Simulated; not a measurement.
# Ni2Ga2Cl8, a composed functional: a self-consistent calculation at fixed positions

Program: an electronic-structure code (development build), plane waves with its own PAW datasets. The cell is a known structure type with other elements put in, at an estimated volume. It was generated, and needn't be a real material.

## Input

Lengths are in Å, energies in eV and positions fractional. Keys for the starting density, mixing and convergence are left out.

```yaml
crystal:
  lattice:
    - [5.437759, 0.0, 0.0]
    - [0.0, 5.437759, 0.0]
    - [0.0, 0.0, 10.249441]
  atoms:
    - { symbol: Ni, position: [0.0, 0.0, 0.5] }
    - { symbol: Ni, position: [0.0, 0.0, 0.0] }
    - { symbol: Ga, position: [0.0, 0.5, 0.25] }
    - { symbol: Ga, position: [0.5, 0.0, 0.75] }
    - { symbol: Cl, position: [0.2329, 0.26724, 0.37595] }
    - { symbol: Cl, position: [0.26724, 0.7671, 0.62405] }
    - { symbol: Cl, position: [0.7671, 0.73276, 0.37595] }
    - { symbol: Cl, position: [0.73276, 0.2329, 0.62405] }
    - { symbol: Cl, position: [0.2329, 0.73276, 0.12405] }
    - { symbol: Cl, position: [0.26724, 0.2329, 0.87595] }
    - { symbol: Cl, position: [0.7671, 0.26724, 0.12405] }
    - { symbol: Cl, position: [0.73276, 0.7671, 0.87595] }
kpoints:
  mp_grid: { grid: [4, 4, 2], shift: [0.5, 0.5, 0.5] }
magnetization:
  spin_polarized: false
scf:
  occupations: { method: gaussian, width: 0.0193 }
  lower_state_search: "off"
hamiltonian:
  pseudopotentials: { kind: paw }
  xc: { exchange: r2scan, correlation: pbe }
basis:
  ecutwfc: 500
```

## Result

- Free energy: -27948.2984 eV per cell, -2329.0249 eV per atom (its zero depends on the PAW datasets)
- Energy extrapolated to zero smearing: -27948.2912 eV per cell
- Valence electrons: 118
- k-points at the start of the run: 3
- Spin: not polarised

Electrons near each atom are the smooth valence density's integral over a sphere (radii in Å: Ni 1.38, Ga 1.40, Cl 1.28). The spheres may overlap, only waves up to 11 Å⁻¹ are summed, and the values aren't ionic charges.

| Atom | Electrons |
|---|---|
| Ni 1 | 17.48 |
| Ni 2 | 17.48 |
| Ga 3 | 12.36 |
| Ga 4 | 12.36 |
| Cl 5 | 6.30 |
| Cl 6 | 6.30 |
| Cl 7 | 6.30 |
| Cl 8 | 6.30 |
| Cl 9 | 6.30 |
| Cl 10 | 6.30 |
| Cl 11 | 6.30 |
| Cl 12 | 6.30 |

Long-wave Fourier components of the smooth valence density, as its integral over the cell times exp(-iG·r), in electrons:

| h k l | d, Å | Re | Im |
|---|---|---|---|
| 0 1 0 | 5.438 | 32.5 | 0.00 |
| 1 0 0 | 5.438 | 32.5 | 0.00 |
| 0 0 2 | 5.125 | 10.6 | 0.00 |
| 0 1 1 | 4.804 | 0.00 | 24.8 |
| 0 1 -1 | 4.804 | 0.00 | -24.8 |
| 1 0 1 | 4.804 | 0.00 | -24.8 |
| 1 0 -1 | 4.804 | 0.00 | 24.8 |
| 1 1 0 | 3.845 | 9.58 | 0.00 |
| 1 -1 0 | 3.845 | 9.58 | 0.00 |
| 0 1 2 | 3.729 | 29.5 | 0.00 |
| 0 1 -2 | 3.729 | 29.5 | 0.00 |
| 1 0 2 | 3.729 | 29.5 | 0.00 |
| 1 0 -2 | 3.729 | 29.5 | 0.00 |
| 1 1 2 | 3.076 | 45.7 | -28.7 |

This state isn't known to be the ground state.
